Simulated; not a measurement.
# Ga2DyAl2, a composed functional: a self-consistent calculation at fixed positions

Program: an electronic-structure code (development build), plane waves with its own PAW datasets. The cell is disordered. It was generated, and needn't be a real material.

## Input

Lengths are in Å, energies in eV and positions fractional. Keys for the starting density, mixing and convergence are left out.

```yaml
crystal:
  lattice:
    - [5.103176, -1.046711, 0.442459]
    - [-0.199183, 4.448526, 0.319631]
    - [-0.012417, 0.473014, 4.827087]
  atoms:
    - { symbol: Ga, position: [0.088133, 0.821298, 0.920243] }
    - { symbol: Ga, position: [0.698652, 0.853384, 0.260159] }
    - { symbol: Dy, position: [0.277951, 0.232653, 0.345461] }
    - { symbol: Al, position: [0.495972, 0.628937, 0.771956] }
    - { symbol: Al, position: [0.833649, 0.287505, 0.813371] }
kpoints:
  mp_grid: { grid: [4, 4, 4], shift: [0.5, 0.5, 0.5] }
magnetization:
  spin_polarized: false
scf:
  occupations: { method: fermi_dirac, width: 0.0256 }
  lower_state_search: "off"
hamiltonian:
  pseudopotentials: { kind: paw }
  xc: { exchange: rpbe, correlation: pbe }
basis:
  ecutwfc: 420
```

## Result

- Free energy: -19271.2706 eV per cell, -3854.2541 eV per atom (its zero depends on the PAW datasets)
- Energy extrapolated to zero smearing: -19271.2349 eV per cell
- Valence electrons: 52
- k-points at the start of the run: 32
- Spin: not polarised

Electrons near each atom are the smooth valence density's integral over a sphere (radii in Å: Ga 1.40, Dy 1.40, Al 1.40). The spheres may overlap, only waves up to 11 Å⁻¹ are summed, and the values aren't ionic charges.

| Atom | Electrons |
|---|---|
| Ga 1 | 12.11 |
| Ga 2 | 12.08 |
| Dy 3 | 17.91 |
| Al 4 | 2.11 |
| Al 5 | 2.03 |

Long-wave Fourier components of the smooth valence density, as its integral over the cell times exp(-iG·r), in electrons:

| h k l | d, Å | Re | Im |
|---|---|---|---|
| 1 0 0 | 5.050 | 2.22 | -10.1 |
| 0 0 1 | 4.754 | 0.68 | -16.0 |
| 0 1 0 | 4.259 | 11.5 | 2.38 |
| 1 -1 0 | 3.754 | 18.3 | -4.78 |
| 1 0 1 | 3.662 | 8.81 | 11.9 |
| 0 1 1 | 3.520 | -5.41 | 8.96 |
| 1 0 -1 | 3.291 | 8.67 | -5.76 |
| 1 -1 -1 | 3.080 | -16.8 | 9.59 |
| 1 1 0 | 2.914 | -12.6 | 7.90 |
| 0 1 -1 | 2.910 | 9.04 | 18.4 |
| 1 -1 1 | 2.829 | 0.49 | -21.2 |
| 1 1 1 | 2.728 | 15.1 | 25.0 |
| 2 0 0 | 2.525 | -13.2 | -8.27 |
| 2 -1 0 | 2.461 | -17.6 | -14.1 |

This state isn't known to be the ground state.
